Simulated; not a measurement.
# H4La8N4, PBE: a self-consistent calculation at fixed positions

Program: an electronic-structure code (development build), plane waves with its own PAW datasets. The cell is a known structure type with other elements put in, at an estimated volume. It was generated, and needn't be a real material.

## Input

Lengths are in Å, energies in eV and positions fractional. Keys for the starting density, mixing and convergence are left out.

```yaml
crystal:
  lattice:
    - [0.0, 5.428969, 5.428969]
    - [5.428969, 0.0, 5.428969]
    - [5.428969, 5.428969, 0.0]
  atoms:
    - { symbol: H, position: [0.0, 0.0, 0.0] }
    - { symbol: H, position: [0.5, 0.0, 0.0] }
    - { symbol: H, position: [0.0, 0.0, 0.5] }
    - { symbol: H, position: [0.0, 0.5, 0.0] }
    - { symbol: La, position: [0.25, 0.25, 0.25] }
    - { symbol: La, position: [0.25, 0.75, 0.75] }
    - { symbol: La, position: [0.25, 0.25, 0.75] }
    - { symbol: La, position: [0.75, 0.25, 0.75] }
    - { symbol: La, position: [0.75, 0.25, 0.25] }
    - { symbol: La, position: [0.75, 0.75, 0.75] }
    - { symbol: La, position: [0.25, 0.75, 0.25] }
    - { symbol: La, position: [0.75, 0.75, 0.25] }
    - { symbol: "N", position: [0.5, 0.5, 0.5] }
    - { symbol: "N", position: [0.0, 0.5, 0.5] }
    - { symbol: "N", position: [0.5, 0.5, 0.0] }
    - { symbol: "N", position: [0.5, 0.0, 0.5] }
kpoints:
  mp_grid: { grid: [3, 3, 3], shift: [0.0, 0.0, 0.0] }
magnetization:
  spin_polarized: false
scf:
  occupations: { method: fermi_dirac }
  lower_state_search: "off"
hamiltonian:
  pseudopotentials: { kind: paw }
  xc: pbe
basis:
  ecutwfc: 420
```

## Result

- Free energy: -51613.0209 eV per cell, -3225.8138 eV per atom (its zero depends on the PAW datasets)
- Energy extrapolated to zero smearing: -51612.8206 eV per cell
- Valence electrons: 112
- k-points at the start of the run: 4
- Spin: not polarised

Electrons near each atom are the smooth valence density's integral over a sphere (radii in Å: H 0.66, La 1.40, N 1.02). The spheres may overlap, only waves up to 11 Å⁻¹ are summed, and the values aren't ionic charges.

| Atom | Electrons |
|---|---|
| H 1 | 0.62 |
| H 2 | 0.62 |
| H 3 | 0.62 |
| H 4 | 0.62 |
| La 5 | 8.23 |
| La 6 | 8.23 |
| La 7 | 8.23 |
| La 8 | 8.23 |
| La 9 | 8.23 |
| La 10 | 8.23 |
| La 11 | 8.23 |
| La 12 | 8.23 |
| N 13 | 4.61 |
| N 14 | 4.61 |
| N 15 | 4.61 |
| N 16 | 4.61 |

Long-wave Fourier components of the smooth valence density, as its integral over the cell times exp(-iG·r), in electrons:

| h k l | d, Å | Re | Im |
|---|---|---|---|
| 0 0 1 | 6.269 | -7.62 | 0.00 |
| 0 1 0 | 6.269 | -7.62 | 0.00 |
| 1 0 0 | 6.269 | -7.62 | 0.00 |
| 1 1 1 | 6.269 | 7.62 | 0.00 |
| 0 1 -1 | 3.839 | 0.06 | 0.00 |
| 1 0 -1 | 3.839 | 0.06 | 0.00 |
| 1 1 2 | 3.839 | -0.06 | 0.00 |
| 1 2 1 | 3.839 | -0.06 | 0.00 |
| 1 -1 0 | 3.839 | 0.06 | 0.00 |
| 2 1 1 | 3.839 | -0.06 | 0.00 |
| 0 1 2 | 3.274 | -6.01 | 0.00 |
| 0 2 1 | 3.274 | -6.01 | 0.00 |
| 1 0 2 | 3.274 | -6.01 | 0.00 |
| 1 1 -1 | 3.274 | 6.01 | 0.00 |

This state isn't known to be the ground state.
